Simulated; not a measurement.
# Ru2Si2Sm, PBE: a self-consistent calculation at fixed positions

Program: an electronic-structure code (development build), plane waves with its own PAW datasets. The cell is a known structure type with other elements put in, then strained and with its atoms displaced. It was generated, and needn't be a real material.

## Input

Lengths are in Å, energies in eV and positions fractional. Keys for the starting density, mixing and convergence are left out.

```yaml
crystal:
  lattice:
    - [-0.0237, 3.998425, 0.026935]
    - [4.079688, -0.0237, 0.078326]
    - [1.929565, 1.953514, -5.080831]
  atoms:
    - { symbol: Ru, position: [0.713926, 0.276447, 0.510049], spin: 2.0 }
    - { symbol: Ru, position: [0.266387, 0.79455, 0.48622], spin: -2.0 }
    - { symbol: Si, position: [0.376311, 0.323245, 0.304271] }
    - { symbol: Si, position: [0.603814, 0.669302, 0.72682] }
    - { symbol: Sm, position: [0.934782, 0.05936, 0.016481], spin: 5.0 }
kpoints:
  mp_grid: { grid: [5, 5, 4], shift: [0.0, 0.0, 0.5] }
magnetization:
  spin_polarized: true
scf:
  occupations: { method: fermi_dirac }
hamiltonian:
  pseudopotentials: { kind: paw }
  xc: pbe
basis:
  ecutwfc: 420
```

## Result

- Free energy: -21275.2865 eV per cell, -4255.0573 eV per atom (its zero depends on the PAW datasets)
- Energy extrapolated to zero smearing: -21275.1491 eV per cell
- Valence electrons: 56
- k-points at the start of the run: 50
- Spin: collinear
- Total spin moment of the cell: about 5.6 μB

Electrons near each atom are the smooth valence density's integral over a sphere (radii in Å: Ru 1.40, Si 1.40, Sm 1.40). The spheres may overlap, only waves up to 11 Å⁻¹ are summed, and the values aren't ionic charges. The spin moments are the program's own, from other spheres that don't overlap.

| Atom | Electrons | Spin moment, μB |
|---|---|---|
| Ru 1 | 15.78 | -0.04 |
| Ru 2 | 15.80 | -0.04 |
| Si 3 | 4.88 | 0.00 |
| Si 4 | 4.10 | 0.00 |
| Sm 5 | 13.79 | 5.42 |

Long-wave Fourier components of the smooth valence density, as its integral over the cell times exp(-iG·r), in electrons:

| h k l | d, Å | Re | Im |
|---|---|---|---|
| 0 0 1 | 5.130 | -15.5 | -1.52 |
| 0 1 0 | 3.840 | 9.56 | -4.28 |
| 1 0 0 | 3.743 | 3.08 | 3.80 |
| 0 1 1 | 3.740 | 7.02 | -4.72 |
| 1 0 1 | 3.708 | 10.4 | 3.40 |
| 1 -1 0 | 2.872 | -10.1 | 0.67 |
| 1 1 1 | 2.837 | -7.89 | 2.18 |
| 0 1 -1 | 2.671 | 6.70 | -1.34 |
| 1 0 -1 | 2.617 | 11.7 | 4.07 |
| 1 0 2 | 2.582 | 8.24 | 1.29 |
| 0 1 2 | 2.572 | 5.79 | -3.91 |
| 0 0 2 | 2.565 | 22.2 | -0.88 |
| 1 -1 1 | 2.525 | 20.3 | 9.35 |
| 1 1 0 | 2.522 | 22.4 | -2.31 |

This state isn't known to be the ground state. An open f shell has many self-consistent states, and a run often ends in a higher one.
